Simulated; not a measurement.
# SeLa, Hartree-Fock: a self-consistent calculation at fixed positions

Program: an electronic-structure code (development build), plane waves with its own PAW datasets. The cell is a known structure type with other elements put in, at an estimated volume. It was generated, and needn't be a real material.

## Input

Lengths are in Å, energies in eV and positions fractional. Keys for the starting density, mixing and convergence are left out.

```yaml
crystal:
  lattice:
    - [0.0, 2.914897, 2.914897]
    - [2.914897, 0.0, 2.914897]
    - [2.914897, 2.914897, 0.0]
  atoms:
    - { symbol: Se, position: [0.5, 0.5, 0.5] }
    - { symbol: La, position: [0.0, 0.0, 0.0] }
kpoints:
  mp_grid: { grid: [3, 3, 3], shift: [0, 0, 0] }
magnetization:
  spin_polarized: false
scf:
  occupations: { method: fermi_dirac, width: 0.0172 }
hamiltonian:
  pseudopotentials: { kind: paw }
  xc: hf
basis:
  ecutwfc: 420
```

## Result

The hybrid ran on the mesh above. Its free energy and density were then corrected to a 5×5×5 mesh, by adding the change that a PBE run showed between the two meshes.

- Free energy: -11612.2236 eV per cell, -5806.1118 eV per atom (its zero depends on the PAW datasets)
- Valence electrons: 27
- k-points at the start of the run: 4
- Spin: not polarised

Electrons near each atom are the smooth valence density's integral over a sphere (radii in Å: Se 1.40, La 1.40). The spheres may overlap, only waves up to 11 Å⁻¹ are summed, and the values aren't ionic charges.

| Atom | Electrons |
|---|---|
| Se 1 | 15.46 |
| La 2 | 8.21 |

Long-wave Fourier components of the smooth valence density, as its integral over the cell times exp(-iG·r), in electrons:

| h k l | d, Å | Re | Im |
|---|---|---|---|
| 0 0 1 | 3.366 | -7.06 | 0.00 |
| 0 1 0 | 3.366 | -7.06 | 0.00 |
| 1 0 0 | 3.366 | -7.06 | 0.00 |
| 1 1 1 | 3.366 | -7.06 | 0.00 |
| 0 1 1 | 2.915 | 14.4 | 0.00 |
| 1 0 1 | 2.915 | 14.4 | 0.00 |
| 1 1 0 | 2.915 | 14.4 | 0.00 |
| 0 1 -1 | 2.061 | 9.54 | 0.00 |
| 1 0 -1 | 2.061 | 9.54 | 0.00 |
| 1 1 2 | 2.061 | 9.54 | 0.00 |
| 1 -1 0 | 2.061 | 9.54 | 0.00 |
| 1 2 1 | 2.061 | 9.54 | 0.00 |
| 2 1 1 | 2.061 | 9.54 | 0.00 |
| 0 1 2 | 1.758 | -5.96 | 0.00 |

A later search on this cell and these settings reached a state 166 meV per atom lower, so the state above isn't the ground state.
